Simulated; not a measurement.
# K2Tl2O3Se2, PBE: a self-consistent calculation at fixed positions

Program: an electronic-structure code (development build), plane waves with its own PAW datasets. The cell is a known structure type with other elements put in, then strained and with its atoms displaced. It was generated, and needn't be a real material.

## Input

Lengths are in Å, energies in eV and positions fractional. Keys for the starting density, mixing and convergence are left out.

```yaml
crystal:
  lattice:
    - [-0.011713, 4.538535, 0.060888]
    - [4.50127, -0.011713, -0.019018]
    - [2.287827, 2.125589, -10.09488]
  atoms:
    - { symbol: K, position: [0.617655, 0.689641, 0.654725] }
    - { symbol: K, position: [0.357708, 0.272992, 0.359264] }
    - { symbol: Tl, position: [0.947237, 0.499229, 0.988873] }
    - { symbol: Tl, position: [0.526933, 0.944662, 0.969637] }
    - { symbol: O, position: [0.235047, 0.785903, 0.48909] }
    - { symbol: O, position: [0.724792, 0.200673, 0.518094] }
    - { symbol: O, position: [0.589543, 0.547143, 0.968671] }
    - { symbol: Se, position: [0.12459, 0.14346, 0.79739] }
    - { symbol: Se, position: [0.976415, 0.954476, 0.205971] }
kpoints:
  mp_grid: { grid: [4, 4, 2], shift: [0.0, 0.0, 0.5] }
magnetization:
  spin_polarized: false
scf:
  occupations: { method: fermi_dirac }
  lower_state_search: "off"
hamiltonian:
  pseudopotentials: { kind: paw }
  xc: pbe
basis:
  ecutwfc: 420
```

## Result

- Free energy: -38592.7425 eV per cell, -4288.0825 eV per atom (its zero depends on the PAW datasets)
- Energy extrapolated to zero smearing: -38592.5760 eV per cell
- Valence electrons: 94
- k-points at the start of the run: 16
- Spin: not polarised

Electrons near each atom are the smooth valence density's integral over a sphere (radii in Å: K 1.40, Tl 1.40, O 0.95, Se 1.40). The spheres may overlap, only waves up to 11 Å⁻¹ are summed, and the values aren't ionic charges.

| Atom | Electrons |
|---|---|
| K 1 | 7.90 |
| K 2 | 7.93 |
| Tl 3 | 12.07 |
| Tl 4 | 11.71 |
| O 5 | 5.29 |
| O 6 | 5.29 |
| O 7 | 6.07 |
| Se 8 | 14.88 |
| Se 9 | 14.73 |

Long-wave Fourier components of the smooth valence density, as its integral over the cell times exp(-iG·r), in electrons:

| h k l | d, Å | Re | Im |
|---|---|---|---|
| 0 0 1 | 10.113 | 16.5 | 4.86 |
| 0 0 2 | 5.056 | 8.18 | 7.53 |
| 1 0 0 | 4.453 | 8.22 | -0.78 |
| 1 0 1 | 4.402 | 8.48 | -0.71 |
| 0 1 1 | 4.401 | 2.81 | -2.46 |
| 0 1 0 | 4.386 | 14.7 | -2.33 |
| 1 0 -1 | 3.812 | 5.69 | 11.5 |
| 0 1 2 | 3.758 | -3.18 | 7.28 |
| 0 1 -1 | 3.729 | -3.99 | 7.89 |
| 1 0 2 | 3.718 | -5.09 | 6.90 |
| 0 0 3 | 3.371 | 1.49 | 8.24 |
| 1 -1 0 | 3.204 | 14.2 | -1.29 |
| 1 1 1 | 3.188 | 9.41 | -21.0 |
| 1 -1 -1 | 3.076 | 8.14 | 1.67 |

This state isn't known to be the ground state.
